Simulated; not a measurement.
# Mg8Dy4, r2SCAN: a self-consistent calculation at fixed positions

Program: an electronic-structure code (development build), plane waves with its own PAW datasets. The cell matches entry 1524760 of the Crystallography Open Database, at 1.021 times its volume per atom.

## Input

Lengths are in Å, energies in eV and positions fractional. Keys for the starting density, mixing and convergence are left out.

```yaml
crystal:
  lattice:
    - [3.031113, 5.250039, 0.0]
    - [-3.031113, 5.250039, 0.0]
    - [0.0, 0.0, 9.828459]
  atoms:
    - { symbol: Mg, position: [0.833, 0.833, 0.25] }
    - { symbol: Mg, position: [0.167, 0.666, 0.75] }
    - { symbol: Mg, position: [0.334, 0.833, 0.25] }
    - { symbol: Mg, position: [0.167, 0.167, 0.75] }
    - { symbol: Mg, position: [0.833, 0.334, 0.25] }
    - { symbol: Mg, position: [0.666, 0.167, 0.75] }
    - { symbol: Mg, position: [0.0, 0.0, 0.0] }
    - { symbol: Mg, position: [0.0, 0.0, 0.5] }
    - { symbol: Dy, position: [0.3333, 0.3334, 0.057] }
    - { symbol: Dy, position: [0.6666, 0.6667, 0.557] }
    - { symbol: Dy, position: [0.3333, 0.3334, 0.443] }
    - { symbol: Dy, position: [0.6667, 0.6667, 0.943] }
kpoints:
  mp_grid: { grid: [4, 4, 2], shift: [0.0, 0.0, 0.0] }
magnetization:
  spin_polarized: false
scf:
  occupations: { method: fermi_dirac, width: 0.0124 }
  lower_state_search: standard
hamiltonian:
  pseudopotentials: { kind: paw }
  xc: r2scan
basis:
  ecutwfc: 500
```

## Result

- Free energy: -57865.5270 eV per cell, -4822.1273 eV per atom (its zero depends on the PAW datasets)
- Energy extrapolated to zero smearing: -57865.4910 eV per cell
- Valence electrons: 160
- k-points at the start of the run: 14
- Spin: not polarised

Electrons near each atom are the smooth valence density's integral over a sphere (radii in Å: Mg 1.40, Dy 1.40). The spheres may overlap, only waves up to 11 Å⁻¹ are summed, and the values aren't ionic charges.

| Atom | Electrons |
|---|---|
| Mg 1 | 8.94 |
| Mg 2 | 8.94 |
| Mg 3 | 8.94 |
| Mg 4 | 8.94 |
| Mg 5 | 8.94 |
| Mg 6 | 8.94 |
| Mg 7 | 8.95 |
| Mg 8 | 8.95 |
| Dy 9 | 17.76 |
| Dy 10 | 17.76 |
| Dy 11 | 17.76 |
| Dy 12 | 17.76 |

Long-wave Fourier components of the smooth valence density, as its integral over the cell times exp(-iG·r), in electrons:

| h k l | d, Å | Re | Im |
|---|---|---|---|
| 0 1 0 | 5.250 | -7.41 | 0.01 |
| 1 0 0 | 5.250 | -7.40 | -0.01 |
| 1 1 0 | 5.250 | -7.40 | 0.01 |
| 0 0 2 | 4.914 | 15.1 | 0.00 |
| 0 1 1 | 4.631 | -4.72 | 0.01 |
| 0 1 -1 | 4.631 | 4.72 | -0.01 |
| 1 0 1 | 4.631 | -4.71 | 0.00 |
| 1 0 -1 | 4.631 | 4.73 | 0.01 |
| 1 1 1 | 4.631 | 4.71 | 0.00 |
| 1 1 -1 | 4.631 | -4.73 | 0.01 |
| 0 1 2 | 3.588 | -13.4 | 0.01 |
| 0 1 -2 | 3.588 | -13.4 | 0.01 |
| 1 0 2 | 3.588 | -13.4 | 0.00 |
| 1 0 -2 | 3.588 | -13.4 | -0.01 |

This state isn't known to be the ground state.
